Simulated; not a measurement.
# W6Bi2, r2SCAN: a self-consistent calculation at fixed positions

Program: an electronic-structure code (development build), plane waves with its own PAW datasets. The cell is a known structure type with other elements put in, at an estimated volume. It was generated, and needn't be a real material.

## Input

Lengths are in Å, energies in eV and positions fractional. Keys for the starting density, mixing and convergence are left out.

```yaml
crystal:
  lattice:
    - [5.43449433, 0.0, 0.0]
    - [0.0, 5.43449433, 0.0]
    - [0.0, 0.0, 5.43449433]
  atoms:
    - { symbol: W, position: [0.25, 0.0, 0.5] }
    - { symbol: W, position: [0.5, 0.75, 0.0] }
    - { symbol: W, position: [0.75, 0.0, 0.5] }
    - { symbol: W, position: [0.5, 0.25, 0.0] }
    - { symbol: W, position: [0.0, 0.5, 0.75] }
    - { symbol: W, position: [0.0, 0.5, 0.25] }
    - { symbol: Bi, position: [0.0, 0.0, 0.0] }
    - { symbol: Bi, position: [0.5, 0.5, 0.5] }
kpoints:
  mp_grid: { grid: [4, 4, 4], shift: [0.5, 0.5, 0.5] }
magnetization:
  spin_polarized: false
scf:
  occupations: { method: fermi_dirac }
  lower_state_search: "off"
hamiltonian:
  pseudopotentials: { kind: paw }
  xc: r2scan
basis:
  ecutwfc: 500
```

## Result

- Free energy: -87196.3979 eV per cell, -10899.5497 eV per atom (its zero depends on the PAW datasets)
- Energy extrapolated to zero smearing: -87196.2854 eV per cell
- Valence electrons: 114
- k-points at the start of the run: 4
- Spin: not polarised

Electrons near each atom are the smooth valence density's integral over a sphere (radii in Å: W 1.40, Bi 1.40). The spheres may overlap, only waves up to 11 Å⁻¹ are summed, and the values aren't ionic charges.

| Atom | Electrons |
|---|---|
| W 1 | 12.22 |
| W 2 | 12.22 |
| W 3 | 12.22 |
| W 4 | 12.22 |
| W 5 | 12.22 |
| W 6 | 12.22 |
| Bi 7 | 13.01 |
| Bi 8 | 13.01 |

Long-wave Fourier components of the smooth valence density, as its integral over the cell times exp(-iG·r), in electrons:

| h k l | d, Å | Re | Im |
|---|---|---|---|
| 0 1 1 | 3.843 | 1.13 | 0.00 |
| 0 1 -1 | 3.843 | 1.13 | 0.00 |
| 1 0 1 | 3.843 | 1.13 | 0.00 |
| 1 0 -1 | 3.843 | 1.13 | 0.00 |
| 1 1 0 | 3.843 | 1.13 | 0.00 |
| 1 -1 0 | 3.843 | 1.13 | 0.00 |
| 0 0 2 | 2.717 | 27.2 | 0.00 |
| 0 2 0 | 2.717 | 27.2 | 0.00 |
| 2 0 0 | 2.717 | 27.2 | 0.00 |
| 0 1 2 | 2.430 | 21.8 | 0.00 |
| 0 1 -2 | 2.430 | 21.8 | 0.00 |
| 0 2 1 | 2.430 | -21.8 | 0.00 |
| 0 2 -1 | 2.430 | -21.8 | 0.00 |
| 1 0 2 | 2.430 | -21.8 | 0.00 |

This state isn't known to be the ground state.
